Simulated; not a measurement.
# Cd4As6I2, a composed functional: a self-consistent calculation at fixed positions

Program: an electronic-structure code (development build), plane waves with its own PAW datasets. The cell is a slab in vacuum. It was generated, and needn't be a real material.

## Input

Lengths are in Å, energies in eV and positions fractional. Keys for the starting density, mixing and convergence are left out.

```yaml
crystal:
  lattice:
    - [7.804225, 0.0, 0.0]
    - [1.003333, -6.13695, 0.0]
    - [0.0, 0.0, 19.008267]
  atoms:
    - { symbol: Cd, position: [0.781545, 0.986072, 0.221602] }
    - { symbol: Cd, position: [0.789275, 0.575507, 0.066639] }
    - { symbol: Cd, position: [0.390463, 0.732551, 0.304171] }
    - { symbol: Cd, position: [0.250046, 0.342319, 0.127137] }
    - { symbol: As, position: [0.086471, 0.00097, 0.158629] }
    - { symbol: As, position: [0.489157, 0.80522, 0.068451] }
    - { symbol: As, position: [0.989715, 0.889813, 0.037227] }
    - { symbol: As, position: [0.559935, 0.117551, 0.129117] }
    - { symbol: As, position: [0.735843, 0.198578, 0.038647] }
    - { symbol: As, position: [0.318684, 0.709136, 0.171781] }
    - { symbol: I, position: [0.834402, 0.517553, 0.217629] }
    - { symbol: I, position: [0.356816, 0.221927, 0.303278] }
kpoints:
  mp_grid: { grid: [3, 3, 1], shift: [0.5, 0.5, 0.0] }
magnetization:
  spin_polarized: false
scf:
  occupations: { method: cold, width: 0.0722 }
  lower_state_search: "off"
hamiltonian:
  pseudopotentials: { kind: paw }
  xc:
    exchange: { pbe: { weight: 1.0, kappa: 0.649, mu: 0.1114 } }
    correlation: pbe
basis:
  ecutwfc: 420
```

## Result

- Free energy: -76267.0199 eV per cell, -6355.5850 eV per atom (its zero depends on the PAW datasets)
- Energy extrapolated to zero smearing: -76267.0169 eV per cell
- Valence electrons: 204
- k-points at the start of the run: 5
- Spin: not polarised

Electrons near each atom are the smooth valence density's integral over a sphere (radii in Å: Cd 1.40, As 1.40, I 1.40). The spheres may overlap, only waves up to 11 Å⁻¹ are summed, and the values aren't ionic charges.

| Atom | Electrons |
|---|---|
| Cd 1 | 18.72 |
| Cd 2 | 18.87 |
| Cd 3 | 18.60 |
| Cd 4 | 18.73 |
| As 5 | 14.06 |
| As 6 | 14.02 |
| As 7 | 13.86 |
| As 8 | 14.29 |
| As 9 | 14.14 |
| As 10 | 14.15 |
| I 11 | 15.07 |
| I 12 | 15.02 |

Long-wave Fourier components of the smooth valence density, as its integral over the cell times exp(-iG·r), in electrons:

| h k l | d, Å | Re | Im |
|---|---|---|---|
| 0 0 1 | 19.008 | 94.2 | -142 |
| 0 0 2 | 9.504 | -27.5 | -87.5 |
| 1 0 0 | 7.702 | -16.1 | 6.23 |
| 1 0 1 | 7.138 | 0.90 | 41.0 |
| 1 0 -1 | 7.138 | 16.5 | 7.60 |
| 0 0 3 | 6.336 | -10.5 | -24.4 |
| 0 1 0 | 6.137 | 17.1 | 11.7 |
| 1 0 2 | 5.984 | 26.8 | 12.7 |
| 1 0 -2 | 5.984 | -3.03 | 33.6 |
| 0 1 1 | 5.840 | 17.0 | -7.03 |
| 0 1 -1 | 5.840 | 1.85 | 14.7 |
| 1 1 0 | 5.228 | 3.26 | 1.22 |
| 0 1 2 | 5.156 | -2.77 | -9.16 |
| 0 1 -2 | 5.156 | -1.60 | 5.95 |

This state isn't known to be the ground state.
